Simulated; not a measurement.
# FeB2, HSE06: a self-consistent calculation at fixed positions

Program: an electronic-structure code (development build), plane waves with its own PAW datasets. The cell is a known structure type with other elements put in, at an estimated volume. It was generated, and needn't be a real material.

## Input

Lengths are in Å, energies in eV and positions fractional. Keys for the starting density, mixing and convergence are left out.

```yaml
crystal:
  lattice:
    - [2.233612, 0.0, 0.0]
    - [0.0, 2.233612, 0.0]
    - [0.0, 0.0, 4.264244]
  atoms:
    - { symbol: Fe, position: [0.5, 0.5, 0.0] }
    - { symbol: B, position: [0.0, 0.0, 0.2717] }
    - { symbol: B, position: [0.0, 0.0, 0.7283] }
kpoints:
  mp_grid: { grid: [6, 6, 3], shift: [0, 0, 0] }
magnetization:
  spin_polarized: false
scf:
  occupations: { method: fermi_dirac }
hamiltonian:
  pseudopotentials: { kind: paw }
  xc: hse06
basis:
  ecutwfc: 420
```

## Result

The hybrid ran on the mesh above. Its free energy and density were then corrected to a 8×8×4 mesh, by adding the change that a PBE run showed between the two meshes.

- Free energy: -4788.2394 eV per cell, -1596.0798 eV per atom (its zero depends on the PAW datasets)
- Valence electrons: 22
- k-points at the start of the run: 20
- Spin: not polarised

Electrons near each atom are the smooth valence density's integral over a sphere (radii in Å: Fe 1.40, B 1.15). The spheres may overlap, only waves up to 11 Å⁻¹ are summed, and the values aren't ionic charges.

| Atom | Electrons |
|---|---|
| Fe 1 | 18.41 |
| B 2 | 3.35 |
| B 3 | 3.35 |

Long-wave Fourier components of the smooth valence density, as its integral over the cell times exp(-iG·r), in electrons:

| h k l | d, Å | Re | Im |
|---|---|---|---|
| 0 0 1 | 4.264 | 12.9 | 0.00 |
| 0 1 0 | 2.234 | -7.85 | 0.00 |
| 1 0 0 | 2.234 | -7.85 | 0.00 |
| 0 0 2 | 2.132 | 7.84 | 0.00 |
| 0 1 1 | 1.979 | -8.39 | 0.00 |
| 0 1 -1 | 1.979 | -8.39 | 0.00 |
| 1 0 1 | 1.979 | -8.39 | 0.00 |
| 1 0 -1 | 1.979 | -8.39 | 0.00 |
| 1 1 0 | 1.579 | 6.54 | 0.00 |
| 1 -1 0 | 1.579 | 6.54 | 0.00 |
| 0 1 2 | 1.542 | -6.22 | 0.00 |
| 0 1 -2 | 1.542 | -6.22 | 0.00 |
| 1 0 2 | 1.542 | -6.22 | 0.00 |
| 1 0 -2 | 1.542 | -6.22 | 0.00 |

This state isn't known to be the ground state.
